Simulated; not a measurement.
# Cu2PF7Na4, PBE: a self-consistent calculation at fixed positions

Program: an electronic-structure code (development build), plane waves with its own PAW datasets. The cell is a crystal's, with a point defect. It was generated, and needn't be a real material.

## Input

Lengths are in Å, energies in eV and positions fractional. Keys for the starting density, mixing and convergence are left out.

```yaml
crystal:
  lattice:
    - [3.282344, 0.005489, -0.014046]
    - [0.015744, 9.321086, -0.00254]
    - [-0.269061, -0.001929, 5.722965]
  atoms:
    - { symbol: Cu, position: [0.986896, 0.009085, 0.041732] }
    - { symbol: Cu, position: [0.97694, 0.504937, 0.484565] }
    - { symbol: P, position: [0.515922, 0.44364, 0.279083] }
    - { symbol: F, position: [0.519055, 0.9662, 0.233959] }
    - { symbol: F, position: [0.421839, 0.585791, 0.720272] }
    - { symbol: F, position: [0.63749, 0.045745, 0.766039] }
    - { symbol: Na, position: [0.548359, 0.169111, 0.436934] }
    - { symbol: Na, position: [0.506945, 0.688708, 0.08839] }
    - { symbol: Na, position: [0.462339, 0.80208, 0.595737] }
    - { symbol: Na, position: [0.525215, 0.327206, 0.961959] }
    - { symbol: F, position: [0.930273, 0.175954, 0.122313] }
    - { symbol: F, position: [0.00581, 0.681515, 0.361994] }
    - { symbol: F, position: [0.015295, 0.819673, 0.875047] }
    - { symbol: F, position: [0.054331, 0.347361, 0.635362] }
kpoints:
  mp_grid: { grid: [6, 2, 3], shift: [0.0, 0.5, 0.5] }
magnetization:
  spin_polarized: false
scf:
  occupations: { method: gaussian, width: 0.0198 }
  lower_state_search: "off"
hamiltonian:
  pseudopotentials: { kind: paw }
  xc: pbe
basis:
  ecutwfc: 420
```

## Result

- Free energy: -25611.6875 eV per cell, -1829.4062 eV per atom (its zero depends on the PAW datasets)
- Energy extrapolated to zero smearing: -25611.6872 eV per cell
- Valence electrons: 128
- k-points at the start of the run: 18
- Spin: not polarised

Electrons near each atom are the smooth valence density's integral over a sphere (radii in Å: Cu 1.40, P 1.39, F 0.96, Na 1.40). The spheres may overlap, only waves up to 11 Å⁻¹ are summed, and the values aren't ionic charges.

| Atom | Electrons |
|---|---|
| Cu 1 | 19.77 |
| Cu 2 | 20.12 |
| P 3 | 5.00 |
| F 4 | 6.73 |
| F 5 | 6.70 |
| F 6 | 6.70 |
| Na 7 | 8.47 |
| Na 8 | 8.51 |
| Na 9 | 8.46 |
| Na 10 | 8.68 |
| F 11 | 6.86 |
| F 12 | 6.76 |
| F 13 | 6.71 |
| F 14 | 6.77 |

Long-wave Fourier components of the smooth valence density, as its integral over the cell times exp(-iG·r), in electrons:

| h k l | d, Å | Re | Im |
|---|---|---|---|
| 0 1 0 | 9.321 | 2.06 | 2.73 |
| 0 0 1 | 5.722 | 0.36 | -4.23 |
| 0 1 -1 | 4.877 | 35.1 | 2.68 |
| 0 1 1 | 4.875 | 29.8 | -7.62 |
| 0 2 0 | 4.660 | 15.7 | -7.17 |
| 0 2 -1 | 3.614 | 9.19 | 6.12 |
| 0 2 1 | 3.613 | -12.8 | -1.51 |
| 1 0 0 | 3.278 | 7.90 | 7.62 |
| 0 3 0 | 3.107 | 7.74 | -7.03 |
| 1 1 0 | 3.096 | 4.68 | 5.71 |
| 1 -1 0 | 3.089 | -10.8 | 9.76 |
| 1 0 -1 | 2.909 | -4.77 | 8.62 |
| 0 0 2 | 2.861 | 23.0 | -9.97 |
| 1 0 1 | 2.784 | 4.09 | -2.24 |

This state isn't known to be the ground state.
